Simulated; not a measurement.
# K, PBE: a self-consistent calculation at fixed positions

Program: an electronic-structure code (development build), plane waves with its own PAW datasets. The system is an isolated atom, molecule or cluster in a periodic box.

## Input

Lengths are in Å, energies in eV and positions fractional. Keys for the starting density, mixing and convergence are left out.

```yaml
crystal:
  lattice:
    - [8.996182, 0.0, 0.0]
    - [0.0, 7.427785, 0.0]
    - [0.0, 0.0, 5.531799]
  atoms:
    - { symbol: K, position: [0.243039, 0.453158, 0.188238] }
kpoints:
  mp_grid: { grid: [1, 1, 1], shift: [0.0, 0.0, 0.0] }
magnetization:
  spin_polarized: false
scf:
  occupations: { method: fermi_dirac }
  lower_state_search: "off"
hamiltonian:
  pseudopotentials: { kind: paw }
  xc: pbe
basis:
  ecutwfc: 420
```

## Result

- Free energy: -1537.6036 eV per cell, -1537.6036 eV per atom (its zero depends on the PAW datasets)
- Energy extrapolated to zero smearing: -1537.5343 eV per cell
- Valence electrons: 9
- k-points at the start of the run: 1
- Spin: not polarised

Electrons near each atom are the smooth valence density's integral over a sphere (radii in Å: K 1.40). The spheres may overlap, only waves up to 11 Å⁻¹ are summed, and the values aren't ionic charges.

| Atom | Electrons |
|---|---|
| K 1 | 7.78 |

Long-wave Fourier components of the smooth valence density, as its integral over the cell times exp(-iG·r), in electrons:

| h k l | d, Å | Re | Im |
|---|---|---|---|
| 1 0 0 | 8.996 | 0.35 | -8.10 |
| 0 1 0 | 7.428 | -7.38 | -2.24 |
| 1 1 0 | 5.728 | -2.39 | 6.80 |
| 1 -1 0 | 5.728 | 1.79 | 6.98 |
| 0 0 1 | 5.532 | 2.64 | -6.46 |
| 1 0 1 | 4.712 | -6.01 | -2.77 |
| 1 0 -1 | 4.712 | 6.23 | -2.23 |
| 2 0 0 | 4.498 | -6.59 | -0.58 |
| 0 1 1 | 4.437 | -4.07 | 5.01 |
| 0 1 -1 | 4.437 | -0.60 | -6.42 |
| 1 1 1 | 3.979 | 4.58 | 4.07 |
| 1 1 -1 | 3.979 | -6.13 | 0.31 |
| 1 -1 1 | 3.979 | 6.08 | 0.84 |
| 1 -1 -1 | 3.979 | -4.92 | 3.65 |

This state isn't known to be the ground state.
